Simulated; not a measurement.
# Co2F8, r2SCAN +U: a self-consistent calculation at fixed positions

Program: an electronic-structure code (development build), plane waves with its own PAW datasets. The cell is a known structure type with other elements put in, at an estimated volume. It was generated, and needn't be a real material.

## Input

Lengths are in Å, energies in eV and positions fractional. Keys for the starting density, mixing and convergence are left out.

```yaml
crystal:
  lattice:
    - [0.0, 3.73658, 0.0]
    - [7.47316, 0.0, 0.0]
    - [1.86829, 1.86829, -3.658158]
  atoms:
    - { symbol: Co, position: [0.0, 0.0, 0.0], spin: 3.0 }
    - { symbol: Co, position: [0.0, 0.5, 0.0], spin: 3.0 }
    - { symbol: F, position: [0.237, 0.1185, 0.526] }
    - { symbol: F, position: [0.237, 0.6185, 0.526] }
    - { symbol: F, position: [0.763, 0.3815, 0.474] }
    - { symbol: F, position: [0.763, 0.8815, 0.474] }
    - { symbol: F, position: [0.5, 0.0, 0.0] }
    - { symbol: F, position: [0.5, 0.5, 0.0] }
    - { symbol: F, position: [0.0, 0.25, 0.0] }
    - { symbol: F, position: [0.0, 0.75, 0.0] }
kpoints:
  mp_grid: { grid: [5, 3, 5], shift: [0.0, 0.5, 0.5] }
magnetization:
  spin_polarized: true
scf:
  occupations: { method: gaussian, width: 0.0508 }
hamiltonian:
  pseudopotentials: { kind: paw }
  xc: r2scan
  hubbard:
    projectors: atomic
    sites: [{ species: Co, l: d, u: 7.58, j: 0.52 }]
basis:
  ecutwfc: 500
```

## Result

- Free energy: -16727.9952 eV per cell, -1672.7995 eV per atom (its zero depends on the PAW datasets)
- Energy extrapolated to zero smearing: -16727.9944 eV per cell
- Valence electrons: 90
- k-points at the start of the run: 24
- Spin: collinear
- Total spin moment of the cell: about 6.0 μB

Electrons near each atom are the smooth valence density's integral over a sphere (radii in Å: Co 1.39, F 0.96). The spheres may overlap, only waves up to 11 Å⁻¹ are summed, and the values aren't ionic charges. The spin moments are the program's own, from other spheres that don't overlap.

| Atom | Electrons | Spin moment, μB |
|---|---|---|
| Co 1 | 18.10 | 2.67 |
| Co 2 | 18.10 | 2.67 |
| F 3 | 6.68 | 0.04 |
| F 4 | 6.68 | 0.04 |
| F 5 | 6.68 | 0.04 |
| F 6 | 6.68 | 0.04 |
| F 7 | 6.76 | -0.03 |
| F 8 | 6.76 | -0.03 |
| F 9 | 6.76 | -0.04 |
| F 10 | 6.76 | -0.04 |

Long-wave Fourier components of the smooth valence density, as its integral over the cell times exp(-iG·r), in electrons:

| h k l | d, Å | Re | Im |
|---|---|---|---|
| 0 0 1 | 3.658 | 26.6 | 0.00 |
| 0 2 0 | 3.328 | 27.2 | 0.00 |
| 0 2 1 | 3.328 | 27.2 | 0.00 |
| 1 0 0 | 3.328 | 27.2 | 0.00 |
| 1 0 1 | 3.328 | 27.2 | 0.00 |
| 1 2 1 | 2.642 | 22.4 | 0.00 |
| 1 -2 0 | 2.642 | 22.4 | 0.00 |
| 1 2 0 | 2.142 | -14.0 | 0.00 |
| 1 2 2 | 2.142 | -14.0 | 0.00 |
| 1 -2 1 | 2.142 | -14.0 | 0.00 |
| 1 -2 -1 | 2.142 | -14.0 | 0.00 |
| 0 2 2 | 2.042 | 15.1 | 0.00 |
| 0 2 -1 | 2.042 | 15.1 | 0.00 |
| 1 0 2 | 2.042 | 15.1 | 0.00 |

This state isn't known to be the ground state.
